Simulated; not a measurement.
# SnSrSc2S4, r2SCAN: a self-consistent calculation at fixed positions

Program: an electronic-structure code (development build), plane waves with its own PAW datasets. The cell is a slab in vacuum. It was generated, and needn't be a real material.

## Input

Lengths are in Å, energies in eV and positions fractional. Keys for the starting density, mixing and convergence are left out.

```yaml
crystal:
  lattice:
    - [6.549237, 0.0, 0.0]
    - [-1.274824, -6.404225, 0.0]
    - [0.0, 0.0, 13.41105]
  atoms:
    - { symbol: Sn, position: [0.931343, 0.11268, 0.074125] }
    - { symbol: Sr, position: [0.364993, 0.59515, 0.07502] }
    - { symbol: Sc, position: [0.401412, 0.140055, 0.263995] }
    - { symbol: Sc, position: [0.891328, 0.627166, 0.259195] }
    - { symbol: S, position: [0.728053, 0.97688, 0.242238] }
    - { symbol: S, position: [0.26716, 0.050684, 0.081826] }
    - { symbol: S, position: [0.226054, 0.445305, 0.281159] }
    - { symbol: S, position: [0.863202, 0.479433, 0.079407] }
kpoints:
  mp_grid: { grid: [3, 3, 1], shift: [0.0, 0.5, 0.0] }
magnetization:
  spin_polarized: false
scf:
  occupations: { method: gaussian, width: 0.0508 }
  lower_state_search: "off"
hamiltonian:
  pseudopotentials: { kind: paw }
  xc: r2scan
basis:
  ecutwfc: 500
```

## Result

- Free energy: -17505.5593 eV per cell, -2188.1949 eV per atom (its zero depends on the PAW datasets)
- Energy extrapolated to zero smearing: -17505.5575 eV per cell
- Valence electrons: 70
- k-points at the start of the run: 5
- Spin: not polarised

Electrons near each atom are the smooth valence density's integral over a sphere (radii in Å: Sn 1.40, Sr 1.40, Sc 1.40, S 1.32). The spheres may overlap, only waves up to 11 Å⁻¹ are summed, and the values aren't ionic charges.

| Atom | Electrons |
|---|---|
| Sn 1 | 12.26 |
| Sr 2 | 7.90 |
| Sc 3 | 9.37 |
| Sc 4 | 9.28 |
| S 5 | 5.30 |
| S 6 | 5.42 |
| S 7 | 5.31 |
| S 8 | 5.32 |

Long-wave Fourier components of the smooth valence density, as its integral over the cell times exp(-iG·r), in electrons:

| h k l | d, Å | Re | Im |
|---|---|---|---|
| 0 0 1 | 13.411 | 28.2 | -48.6 |
| 0 0 2 | 6.705 | -11.3 | -21.0 |
| 1 0 0 | 6.423 | 8.36 | -1.50 |
| 0 1 0 | 6.404 | 2.15 | -7.29 |
| 1 0 1 | 5.793 | 7.00 | -3.51 |
| 1 0 -1 | 5.793 | 8.15 | 3.30 |
| 0 1 1 | 5.779 | -0.59 | -5.04 |
| 0 1 -1 | 5.779 | 7.31 | -3.64 |
| 1 -1 0 | 5.055 | 2.57 | 1.74 |
| 1 -1 1 | 4.731 | -1.17 | 7.69 |
| 1 -1 -1 | 4.731 | 6.16 | 9.40 |
| 1 0 2 | 4.638 | 5.78 | -7.52 |
| 1 0 -2 | 4.638 | 4.09 | 4.95 |
| 0 1 2 | 4.631 | -1.35 | -5.44 |

This state isn't known to be the ground state.
